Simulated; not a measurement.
# Ga4Th2, PBE: a self-consistent calculation at fixed positions

Program: an electronic-structure code (development build), plane waves with its own PAW datasets. The cell is a known structure type with other elements put in, at an estimated volume. It was generated, and needn't be a real material.

## Input

Lengths are in Å, energies in eV and positions fractional. Keys for the starting density, mixing and convergence are left out.

```yaml
crystal:
  lattice:
    - [-2.177879, 3.479347, 4.163222]
    - [4.355759, 0.0, 0.0]
    - [2.177879, 3.479347, -4.163222]
  atoms:
    - { symbol: Ga, position: [0.202, 0.159, 0.884] }
    - { symbol: Ga, position: [0.616, 0.159, 0.298] }
    - { symbol: Ga, position: [0.798, 0.841, 0.116] }
    - { symbol: Ga, position: [0.384, 0.841, 0.702] }
    - { symbol: Th, position: [0.807, 0.557, 0.693] }
    - { symbol: Th, position: [0.193, 0.443, 0.307] }
kpoints:
  mp_grid: { grid: [4, 5, 4], shift: [0.5, 0.0, 0.5] }
magnetization:
  spin_polarized: false
scf:
  occupations: { method: fermi_dirac }
  lower_state_search: "off"
hamiltonian:
  pseudopotentials: { kind: paw }
  xc: pbe
basis:
  ecutwfc: 420
```

## Result

- Free energy: -41602.5180 eV per cell, -6933.7530 eV per atom (its zero depends on the PAW datasets)
- Energy extrapolated to zero smearing: -41602.4643 eV per cell
- Valence electrons: 76
- k-points at the start of the run: 26
- Spin: not polarised

Electrons near each atom are the smooth valence density's integral over a sphere (radii in Å: Ga 1.40, Th 1.40). The spheres may overlap, only waves up to 11 Å⁻¹ are summed, and the values aren't ionic charges.

| Atom | Electrons |
|---|---|
| Ga 1 | 12.19 |
| Ga 2 | 12.19 |
| Ga 3 | 12.19 |
| Ga 4 | 12.19 |
| Th 5 | 8.66 |
| Th 6 | 8.66 |

Long-wave Fourier components of the smooth valence density, as the integral over the cell of the density times exp(-iG·r), in electrons:

| h k l | d, Å | Re | Im |
|---|---|---|---|
| 0 0 1 | 5.340 | 4.46 | 0.00 |
| 1 0 0 | 5.340 | -4.46 | 0.00 |
| 1 0 -1 | 4.163 | -7.87 | 0.00 |
| 0 1 0 | 3.860 | 11.4 | 0.00 |
| 1 -1 -1 | 3.860 | 11.4 | 0.00 |
| 1 0 1 | 3.479 | 23.7 | 0.00 |
| 0 1 -1 | 2.762 | 12.5 | 0.00 |
| 1 1 0 | 2.762 | -12.5 | 0.00 |
| 1 -1 -2 | 2.762 | 12.5 | 0.00 |
| 2 -1 -1 | 2.762 | -12.5 | 0.00 |
| 0 0 2 | 2.670 | -16.4 | 0.00 |
| 2 0 0 | 2.670 | -16.4 | 0.00 |
| 0 1 2 | 2.584 | 20.2 | 0.00 |
| 1 1 1 | 2.584 | 20.2 | 0.00 |

This state isn't known to be the ground state.
